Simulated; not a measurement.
# Bi6Ag2O2, PBE: a self-consistent calculation at fixed positions

Program: an electronic-structure code (development build), plane waves with its own PAW datasets. The cell is a known structure type with other elements put in, then strained and with its atoms displaced. It was generated, and needn't be a real material.

## Input

Lengths are in Å, energies in eV and positions fractional. Keys for the starting density, mixing and convergence are left out.

```yaml
crystal:
  lattice:
    - [3.34697, 5.825575, -0.021092]
    - [-3.36877, 5.838161, 0.037925]
    - [-0.05252, 0.008649, 5.988779]
  atoms:
    - { symbol: Bi, position: [0.096012, 0.221763, 0.272926] }
    - { symbol: Bi, position: [0.774981, 0.355445, 0.774637] }
    - { symbol: Bi, position: [0.660586, 0.165807, 0.303462] }
    - { symbol: Bi, position: [0.857716, 0.820794, 0.685352] }
    - { symbol: Bi, position: [0.138317, 0.697121, 0.238872] }
    - { symbol: Bi, position: [0.345055, 0.828448, 0.75461] }
    - { symbol: Ag, position: [0.668287, 0.652455, 0.233673] }
    - { symbol: Ag, position: [0.340998, 0.315936, 0.796863] }
    - { symbol: O, position: [0.997718, 0.006142, 0.036652] }
    - { symbol: O, position: [0.017013, 0.983095, 0.530538] }
kpoints:
  mp_grid: { grid: [3, 3, 3], shift: [0.5, 0.5, 0.0] }
magnetization:
  spin_polarized: false
scf:
  occupations: { method: fermi_dirac }
  lower_state_search: "off"
hamiltonian:
  pseudopotentials: { kind: paw }
  xc: pbe
basis:
  ecutwfc: 420
```

## Result

- Free energy: -90688.8362 eV per cell, -9068.8836 eV per atom (its zero depends on the PAW datasets)
- Energy extrapolated to zero smearing: -90688.7703 eV per cell
- Valence electrons: 140
- k-points at the start of the run: 14
- Spin: not polarised

Electrons near each atom are the smooth valence density's integral over a sphere (radii in Å: Bi 1.40, Ag 1.40, O 0.95). The spheres may overlap, only waves up to 11 Å⁻¹ are summed, and the values aren't ionic charges.

| Atom | Electrons |
|---|---|
| Bi 1 | 12.75 |
| Bi 2 | 12.76 |
| Bi 3 | 12.78 |
| Bi 4 | 12.87 |
| Bi 5 | 12.82 |
| Bi 6 | 12.76 |
| Ag 7 | 17.93 |
| Ag 8 | 17.88 |
| O 9 | 5.61 |
| O 10 | 5.71 |

Long-wave Fourier components of the smooth valence density, as its integral over the cell times exp(-iG·r), in electrons:

| h k l | d, Å | Re | Im |
|---|---|---|---|
| 0 0 1 | 5.988 | -0.99 | -1.12 |
| 1 1 0 | 5.832 | 10.1 | 0.14 |
| 0 1 0 | 5.829 | 2.38 | -0.15 |
| 1 0 0 | 5.810 | 7.73 | 5.62 |
| 0 1 1 | 4.212 | -0.48 | -1.12 |
| 1 0 -1 | 4.199 | -15.7 | 2.59 |
| 1 1 1 | 4.184 | -10.1 | -3.67 |
| 1 1 -1 | 4.172 | 8.69 | -4.41 |
| 0 1 -1 | 4.142 | -14.5 | -5.03 |
| 1 0 1 | 4.141 | 6.54 | -15.0 |
| 1 2 0 | 3.370 | 19.1 | 8.25 |
| 2 1 0 | 3.359 | 18.9 | 4.67 |
| 1 -1 0 | 3.357 | 17.6 | -6.84 |
| 0 0 2 | 2.994 | -56.8 | 4.01 |

This state isn't known to be the ground state.
